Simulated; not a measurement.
# Ho8Al4Si7Ge, PBE: a self-consistent calculation at fixed positions

Program: an electronic-structure code (development build), plane waves with its own PAW datasets. The cell is a crystal's, with a point defect. It was generated, and needn't be a real material.

## Input

Lengths are in Å, energies in eV and positions fractional. Keys for the starting density, mixing and convergence are left out.

```yaml
crystal:
  lattice:
    - [4.151191, 2.938139, 6.345803]
    - [4.358479, -8.625856, -2.35221]
    - [4.167673, 2.701087, -2.014373]
  atoms:
    - { symbol: Ho, position: [0.606901, 0.358187, 0.456809] }
    - { symbol: Ho, position: [0.115394, 0.856048, 0.424948] }
    - { symbol: Ho, position: [0.09131, 0.350514, 0.962072] }
    - { symbol: Ho, position: [0.633398, 0.867314, 0.962525] }
    - { symbol: Ho, position: [0.392172, 0.1452, 0.040968] }
    - { symbol: Ho, position: [0.908144, 0.63536, 0.998627] }
    - { symbol: Ho, position: [0.92697, 0.160636, 0.534373] }
    - { symbol: Ho, position: [0.386017, 0.661218, 0.560801] }
    - { symbol: Al, position: [0.98198, 0.004007, 0.00837] }
    - { symbol: Al, position: [0.506912, 0.495654, 0.970287] }
    - { symbol: Al, position: [0.48867, 0.991341, 0.502227] }
    - { symbol: Al, position: [0.992701, 0.513442, 0.467449] }
    - { symbol: Si, position: [0.74166, 0.354766, 0.93466] }
    - { symbol: Si, position: [0.258336, 0.861103, 0.900678] }
    - { symbol: Si, position: [0.235542, 0.346354, 0.390515] }
    - { symbol: Si, position: [0.749963, 0.871206, 0.372986] }
    - { symbol: Ge, position: [0.22908, 0.152378, 0.568463] }
    - { symbol: Si, position: [0.733235, 0.641156, 0.629449] }
    - { symbol: Si, position: [0.749872, 0.13171, 0.076325] }
    - { symbol: Si, position: [0.249194, 0.650452, 0.064013] }
kpoints:
  mp_grid: { grid: [3, 2, 4], shift: [0.0, 0.5, 0.0] }
magnetization:
  spin_polarized: false
scf:
  occupations: { method: fermi_dirac }
  lower_state_search: "off"
hamiltonian:
  pseudopotentials: { kind: paw }
  xc: pbe
basis:
  ecutwfc: 420
```

## Result

- Free energy: -101439.7452 eV per cell, -5071.9873 eV per atom (its zero depends on the PAW datasets)
- Energy extrapolated to zero smearing: -101437.1420 eV per cell
- Valence electrons: 222
- k-points at the start of the run: 12
- Spin: not polarised

Electrons near each atom are the smooth valence density's integral over a sphere (radii in Å: Ho 1.40, Al 1.40, Si 1.40, Ge 1.40). The spheres may overlap, only waves up to 11 Å⁻¹ are summed, and the values aren't ionic charges.

| Atom | Electrons |
|---|---|
| Ho 1 | 19.04 |
| Ho 2 | 19.04 |
| Ho 3 | 19.07 |
| Ho 4 | 19.13 |
| Ho 5 | 19.05 |
| Ho 6 | 19.06 |
| Ho 7 | 19.21 |
| Ho 8 | 19.06 |
| Al 9 | 2.25 |
| Al 10 | 2.17 |
| Al 11 | 2.11 |
| Al 12 | 2.08 |
| Si 13 | 3.54 |
| Si 14 | 3.63 |
| Si 15 | 3.72 |
| Si 16 | 3.50 |
| Ge 17 | 13.47 |
| Si 18 | 3.49 |
| Si 19 | 3.57 |
| Si 20 | 3.61 |

Long-wave Fourier components of the smooth valence density, as its integral over the cell times exp(-iG·r), in electrons:

| h k l | d, Å | Re | Im |
|---|---|---|---|
| 0 1 0 | 9.537 | 6.87 | -10.1 |
| 1 0 0 | 7.473 | 7.86 | -11.9 |
| 1 -1 0 | 6.911 | 5.38 | -3.82 |
| 1 1 0 | 5.208 | -8.59 | -11.8 |
| 0 0 1 | 5.121 | -4.59 | 5.21 |
| 1 0 1 | 4.961 | 1.78 | 15.0 |
| 0 2 0 | 4.769 | -37.2 | -6.46 |
| 1 -2 0 | 4.665 | 12.8 | 13.9 |
| 0 1 1 | 4.664 | -5.30 | 3.30 |
| 1 -1 1 | 4.622 | -40.2 | 6.50 |
| 0 1 -1 | 4.373 | -3.79 | 11.8 |
| 1 1 1 | 4.209 | -80.9 | 8.04 |
| 2 -1 0 | 3.872 | -6.08 | 0.29 |
| 1 -1 -1 | 3.744 | 12.1 | -0.40 |

This state isn't known to be the ground state.
